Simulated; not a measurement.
# Ni4CeCd, PBE0: a self-consistent calculation at fixed positions

Program: an electronic-structure code (development build), plane waves with its own PAW datasets. The cell matches entry 7222711 of the Crystallography Open Database, at 1.014 times its volume per atom.

## Input

Lengths are in Å, energies in eV and positions fractional. Keys for the starting density, mixing and convergence are left out.

```yaml
crystal:
  lattice:
    - [0.0, 3.551467, 3.551467]
    - [3.551467, 0.0, 3.551467]
    - [3.551467, 3.551467, 0.0]
  atoms:
    - { symbol: Ni, position: [0.62567, 0.62567, 0.62567], spin: 2.0 }
    - { symbol: Ni, position: [0.12299, 0.62567, 0.62567], spin: 2.0 }
    - { symbol: Ni, position: [0.62567, 0.62567, 0.12299], spin: 2.0 }
    - { symbol: Ni, position: [0.62567, 0.12299, 0.62567], spin: 2.0 }
    - { symbol: Ce, position: [0.25, 0.25, 0.25], spin: 1.0 }
    - { symbol: Cd, position: [0.0, 0.0, 0.0] }
kpoints:
  mp_grid: { grid: [5, 5, 5], shift: [0, 0, 0] }
magnetization:
  spin_polarized: true
scf:
  occupations: { method: fermi_dirac }
hamiltonian:
  pseudopotentials: { kind: paw }
  xc: pbe0
basis:
  ecutwfc: 420
```

## Result

- Free energy: -38188.1108 eV per cell, -6364.6851 eV per atom (its zero depends on the PAW datasets)
- Energy extrapolated to zero smearing: -38188.1018 eV per cell
- Valence electrons: 104
- k-points at the start of the run: 10
- Spin: collinear
- Total spin moment of the cell: about 0.6 μB

Electrons near each atom are the smooth valence density's integral over a sphere (radii in Å: Ni 1.38, Ce 1.40, Cd 1.40). The spheres may overlap, only waves up to 11 Å⁻¹ are summed, and the values aren't ionic charges. The spin moments are the program's own, from other spheres that don't overlap.

| Atom | Electrons | Spin moment, μB |
|---|---|---|
| Ni 1 | 17.74 | 0.75 |
| Ni 2 | 17.74 | 0.75 |
| Ni 3 | 17.74 | 0.75 |
| Ni 4 | 17.84 | -0.10 |
| Ce 5 | 9.34 | -1.04 |
| Cd 6 | 18.76 | -0.03 |

Long-wave Fourier components of the smooth valence density, as the integral over the cell of the density times exp(-iG·r), in electrons:

| h k l | d, Å | Re | Im |
|---|---|---|---|
| 0 1 0 | 4.101 | -5.54 | 15.0 |
| 1 0 0 | 4.101 | -5.61 | 15.1 |
| 1 1 1 | 4.101 | -5.61 | -15.1 |
| 0 0 1 | 4.101 | -5.61 | 15.1 |
| 0 1 1 | 3.551 | 8.53 | 0.07 |
| 1 0 1 | 3.551 | 8.53 | -0.07 |
| 1 1 0 | 3.551 | 8.53 | 0.07 |
| 0 1 -1 | 2.511 | 14.8 | 0.00 |
| 1 0 -1 | 2.511 | 14.9 | 0.00 |
| 1 1 2 | 2.511 | 14.9 | 0.00 |
| 1 2 1 | 2.511 | 14.8 | 0.00 |
| 1 -1 0 | 2.511 | 14.8 | 0.00 |
| 2 1 1 | 2.511 | 14.9 | 0.00 |
| 0 1 2 | 2.142 | 25.7 | 17.6 |

This state isn't known to be the ground state. A hybrid can settle in a wrong state on a partly filled d or f shell, so these values are doubtful.
